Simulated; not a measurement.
# Mg2Mo2O8, a composed functional +U: a self-consistent calculation at fixed positions

Program: an electronic-structure code (development build), plane waves with its own PAW datasets. The cell is a known structure type with other elements put in, at an estimated volume. It was generated, and needn't be a real material.

## Input

Lengths are in Å, energies in eV and positions fractional. Keys for the starting density, mixing and convergence are left out.

```yaml
crystal:
  lattice:
    - [4.686758, 0.0, 0.0]
    - [0.0, 5.673423, 0.0]
    - [-0.079989, 0.0, 4.927784]
  atoms:
    - { symbol: Mg, position: [0.5, 0.675, 0.25] }
    - { symbol: Mg, position: [0.5, 0.325, 0.75] }
    - { symbol: Mo, position: [0.0, 0.1818, 0.25] }
    - { symbol: Mo, position: [0.0, 0.8182, 0.75] }
    - { symbol: O, position: [0.22, 0.106, 0.935] }
    - { symbol: O, position: [0.78, 0.106, 0.565] }
    - { symbol: O, position: [0.78, 0.894, 0.065] }
    - { symbol: O, position: [0.22, 0.894, 0.435] }
    - { symbol: O, position: [0.255, 0.377, 0.401] }
    - { symbol: O, position: [0.745, 0.377, 0.099] }
    - { symbol: O, position: [0.745, 0.623, 0.599] }
    - { symbol: O, position: [0.255, 0.623, 0.901] }
kpoints:
  mp_grid: { grid: [4, 3, 4], shift: [0.0, 0.0, 0.0] }
magnetization:
  spin_polarized: false
scf:
  occupations: { method: fermi_dirac }
  lower_state_search: "off"
hamiltonian:
  pseudopotentials: { kind: paw }
  xc:
    exchange: { pbe: { weight: 1.0, kappa: 1.204, mu: 0.1638 } }
    correlation: { pbe: { weight: 1.0, beta: 0.0851 } }
  hubbard:
    projectors: atomic
    sites: [{ species: Mo, l: d, u: 4.24, j: 0.69 }]
basis:
  ecutwfc: 420
```

## Result

- Free energy: -18164.0115 eV per cell, -1513.6676 eV per atom (its zero depends on the PAW datasets)
- Energy extrapolated to zero smearing: -18164.0115 eV per cell
- Valence electrons: 96
- k-points at the start of the run: 20
- Spin: not polarised

Electrons near each atom are the smooth valence density's integral over a sphere (radii in Å: Mg 1.40, Mo 1.40, O 0.95). The spheres may overlap, only waves up to 11 Å⁻¹ are summed, and the values aren't ionic charges.

| Atom | Electrons |
|---|---|
| Mg 1 | 9.53 |
| Mg 2 | 9.53 |
| Mo 3 | 13.90 |
| Mo 4 | 13.90 |
| O 5 | 5.74 |
| O 6 | 5.74 |
| O 7 | 5.74 |
| O 8 | 5.74 |
| O 9 | 5.77 |
| O 10 | 5.77 |
| O 11 | 5.77 |
| O 12 | 5.77 |

Eigenvalues of the Hubbard occupation matrices (for one spin):

- Mo 3 4d: 0.55 0.57 0.59 0.66 0.66
- Mo 4 4d: 0.55 0.57 0.59 0.66 0.66

Long-wave Fourier components of the smooth valence density, as the integral over the cell of the density times exp(-iG·r), in electrons:

| h k l | d, Å | Re | Im |
|---|---|---|---|
| 0 1 0 | 5.673 | 3.13 | 0.00 |
| 1 0 0 | 4.686 | 7.55 | 0.00 |
| 0 1 1 | 3.720 | -5.87 | 0.00 |
| 0 1 -1 | 3.720 | 5.87 | 0.00 |
| 1 1 0 | 3.613 | 17.5 | 0.00 |
| 1 -1 0 | 3.613 | 17.5 | 0.00 |
| 1 1 -1 | 2.931 | 24.9 | 0.00 |
| 1 -1 -1 | 2.931 | -24.9 | 0.00 |
| 1 1 1 | 2.897 | -24.3 | 0.00 |
| 1 -1 1 | 2.897 | 24.3 | 0.00 |
| 0 2 0 | 2.837 | -13.0 | 0.00 |
| 0 0 2 | 2.464 | -9.43 | 0.00 |
| 0 2 1 | 2.458 | -4.65 | 0.00 |
| 0 2 -1 | 2.458 | 4.65 | 0.00 |

This state isn't known to be the ground state.
